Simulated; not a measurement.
# I6Te3, PBE: a self-consistent calculation at fixed positions

Program: an electronic-structure code (development build), plane waves with its own PAW datasets. The cell is a known structure type with other elements put in, then strained and with its atoms displaced. It was generated, and needn't be a real material.

## Input

Lengths are in Å, energies in eV and positions fractional. Keys for the starting density, mixing and convergence are left out.

```yaml
crystal:
  lattice:
    - [0.042211, 5.426278, 6.213897]
    - [6.050504, 0.16753, 6.088579]
    - [6.285334, 5.53579, -0.067301]
  atoms:
    - { symbol: I, position: [0.778131, 0.225038, 0.259206] }
    - { symbol: I, position: [0.207682, 0.77364, 0.265478] }
    - { symbol: I, position: [0.263765, 0.754743, 0.694501] }
    - { symbol: I, position: [0.78052, 0.215598, 0.779375] }
    - { symbol: I, position: [0.247399, 0.252339, 0.758764] }
    - { symbol: I, position: [0.740538, 0.781049, 0.2117] }
    - { symbol: Te, position: [0.225009, 0.254816, 0.267755] }
    - { symbol: Te, position: [0.776128, 0.741578, 0.736362] }
    - { symbol: Te, position: [0.991055, 0.997333, 0.014953] }
kpoints:
  mp_grid: { grid: [3, 3, 3], shift: [0.0, 0.0, 0.5] }
magnetization:
  spin_polarized: false
scf:
  occupations: { method: fermi_dirac }
  lower_state_search: "off"
hamiltonian:
  pseudopotentials: { kind: paw }
  xc: pbe
basis:
  ecutwfc: 420
```

## Result

- Free energy: -66011.2290 eV per cell, -7334.5810 eV per atom (its zero depends on the PAW datasets)
- Energy extrapolated to zero smearing: -66010.9715 eV per cell
- Valence electrons: 150
- k-points at the start of the run: 14
- Spin: not polarised

Electrons near each atom are the smooth valence density's integral over a sphere (radii in Å: I 1.40, Te 1.40). The spheres may overlap, only waves up to 11 Å⁻¹ are summed, and the values aren't ionic charges.

| Atom | Electrons |
|---|---|
| I 1 | 14.98 |
| I 2 | 15.17 |
| I 3 | 14.93 |
| I 4 | 15.24 |
| I 5 | 14.95 |
| I 6 | 14.99 |
| Te 7 | 13.75 |
| Te 8 | 13.75 |
| Te 9 | 14.18 |

Long-wave Fourier components of the smooth valence density, as its integral over the cell times exp(-iG·r), in electrons:

| h k l | d, Å | Re | Im |
|---|---|---|---|
| 0 0 1 | 6.935 | 10.9 | -1.88 |
| 1 1 1 | 6.854 | 9.11 | -0.91 |
| 1 0 0 | 6.755 | 25.9 | 0.73 |
| 0 1 0 | 6.581 | 23.6 | 0.33 |
| 1 1 0 | 6.182 | 15.6 | 2.83 |
| 0 1 1 | 6.139 | 16.1 | -10.6 |
| 1 0 1 | 5.393 | 14.6 | 6.80 |
| 1 0 -1 | 4.427 | 9.69 | 15.0 |
| 1 2 1 | 4.289 | 10.0 | -2.40 |
| 1 1 2 | 4.152 | 11.4 | 1.13 |
| 2 1 1 | 4.087 | 9.92 | -1.88 |
| 0 1 -1 | 4.042 | 10.4 | 0.36 |
| 1 -1 0 | 3.958 | 11.3 | 8.22 |
| 0 1 2 | 3.738 | 25.4 | 1.60 |

This state isn't known to be the ground state.
